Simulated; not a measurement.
# ScI, a composed functional: a self-consistent calculation at fixed positions

Program: an electronic-structure code (development build), plane waves with its own PAW datasets. The cell is a known structure type with other elements put in, at an estimated volume. It was generated, and needn't be a real material.

## Input

Lengths are in Å, energies in eV and positions fractional. Keys for the starting density, mixing and convergence are left out.

```yaml
crystal:
  lattice:
    - [0.0, 3.275835, 3.275835]
    - [3.275835, 0.0, 3.275835]
    - [3.275835, 3.275835, 0.0]
  atoms:
    - { symbol: Sc, position: [0.0, 0.0, 0.0] }
    - { symbol: I, position: [0.25, 0.25, 0.25] }
kpoints:
  mp_grid: { grid: [5, 5, 5], shift: [0.0, 0.0, 0.0] }
magnetization:
  spin_polarized: false
scf:
  occupations: { method: fermi_dirac, width: 0.0193 }
  lower_state_search: "off"
hamiltonian:
  pseudopotentials: { kind: paw }
  xc: { exchange: r2scan, correlation: pbe }
basis:
  ecutwfc: 500
```

## Result

- Free energy: -9668.4145 eV per cell, -4834.2072 eV per atom (its zero depends on the PAW datasets)
- Energy extrapolated to zero smearing: -9668.4105 eV per cell
- Valence electrons: 28
- k-points at the start of the run: 10
- Spin: not polarised

Electrons near each atom are the smooth valence density's integral over a sphere (radii in Å: Sc 1.40, I 1.40). The spheres may overlap, only waves up to 11 Å⁻¹ are summed, and the values aren't ionic charges.

| Atom | Electrons |
|---|---|
| Sc 1 | 9.51 |
| I 2 | 15.22 |

Long-wave Fourier components of the smooth valence density, as its integral over the cell times exp(-iG·r), in electrons:

| h k l | d, Å | Re | Im |
|---|---|---|---|
| 0 0 1 | 3.783 | 7.46 | -11.9 |
| 0 1 0 | 3.783 | 7.46 | -11.9 |
| 1 0 0 | 3.783 | 7.46 | -11.9 |
| 1 1 1 | 3.783 | 7.46 | 11.9 |
| 0 1 1 | 3.276 | -4.14 | 0.00 |
| 1 0 1 | 3.276 | -4.14 | 0.00 |
| 1 1 0 | 3.276 | -4.14 | 0.00 |
| 0 1 -1 | 2.316 | 12.8 | 0.00 |
| 1 0 -1 | 2.316 | 12.8 | 0.00 |
| 1 1 2 | 2.316 | 12.8 | 0.00 |
| 1 2 1 | 2.316 | 12.8 | 0.00 |
| 1 -1 0 | 2.316 | 12.8 | 0.00 |
| 2 1 1 | 2.316 | 12.8 | 0.00 |
| 0 1 2 | 1.975 | 4.05 | 6.30 |

This state isn't known to be the ground state.
